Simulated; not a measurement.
# Ir3Mo, HSE06: a self-consistent calculation at fixed positions

Program: an electronic-structure code (development build), plane waves with its own PAW datasets. The cell is a known structure type with other elements put in, at an estimated volume. It was generated, and needn't be a real material.

## Input

Lengths are in Å, energies in eV and positions fractional. Keys for the starting density, mixing and convergence are left out.

```yaml
crystal:
  lattice:
    - [3.864502, 0.0, 0.0]
    - [0.0, 3.864502, 0.0]
    - [0.0, 0.0, 3.864502]
  atoms:
    - { symbol: Ir, position: [0.0, 0.5, 0.5], spin: -1.0 }
    - { symbol: Ir, position: [0.5, 0.0, 0.5], spin: 1.0 }
    - { symbol: Ir, position: [0.5, 0.5, 0.0], spin: -1.0 }
    - { symbol: Mo, position: [0.0, 0.0, 0.0], spin: -2.0 }
kpoints:
  mp_grid: { grid: [5, 5, 5], shift: [0, 0, 0] }
magnetization:
  spin_polarized: true
scf:
  occupations: { method: fermi_dirac }
hamiltonian:
  pseudopotentials: { kind: paw }
  xc: hse06
basis:
  ecutwfc: 420
```

## Result

- Free energy: -40770.0074 eV per cell, -10192.5018 eV per atom (its zero depends on the PAW datasets)
- Energy extrapolated to zero smearing: -40769.9647 eV per cell
- Valence electrons: 65
- k-points at the start of the run: 18
- Spin: collinear
- Total spin moment of the cell: about -0.6 μB

Electrons near each atom are the smooth valence density's integral over a sphere (radii in Å: Ir 1.40, Mo 1.40). The spheres may overlap, only waves up to 11 Å⁻¹ are summed, and the values aren't ionic charges. The spin moments are the program's own, from other spheres that don't overlap.

| Atom | Electrons | Spin moment, μB |
|---|---|---|
| Ir 1 | 16.25 | 0.02 |
| Ir 2 | 16.25 | 0.02 |
| Ir 3 | 16.25 | 0.02 |
| Mo 4 | 12.78 | -0.55 |

Long-wave Fourier components of the smooth valence density, as its integral over the cell times exp(-iG·r), in electrons:

| h k l | d, Å | Re | Im |
|---|---|---|---|
| 0 0 1 | 3.865 | -2.64 | 0.00 |
| 0 1 0 | 3.865 | -2.64 | 0.00 |
| 1 0 0 | 3.865 | -2.64 | 0.00 |
| 0 1 1 | 2.733 | -2.13 | 0.00 |
| 0 1 -1 | 2.733 | -2.13 | 0.00 |
| 1 0 1 | 2.733 | -2.13 | 0.00 |
| 1 0 -1 | 2.733 | -2.13 | 0.00 |
| 1 1 0 | 2.733 | -2.13 | 0.00 |
| 1 -1 0 | 2.733 | -2.13 | 0.00 |
| 1 1 1 | 2.231 | 25.5 | 0.00 |
| 1 1 -1 | 2.231 | 25.5 | 0.00 |
| 1 -1 1 | 2.231 | 25.5 | 0.00 |
| 1 -1 -1 | 2.231 | 25.5 | 0.00 |
| 0 0 2 | 1.932 | 19.8 | 0.00 |

This state isn't known to be the ground state.
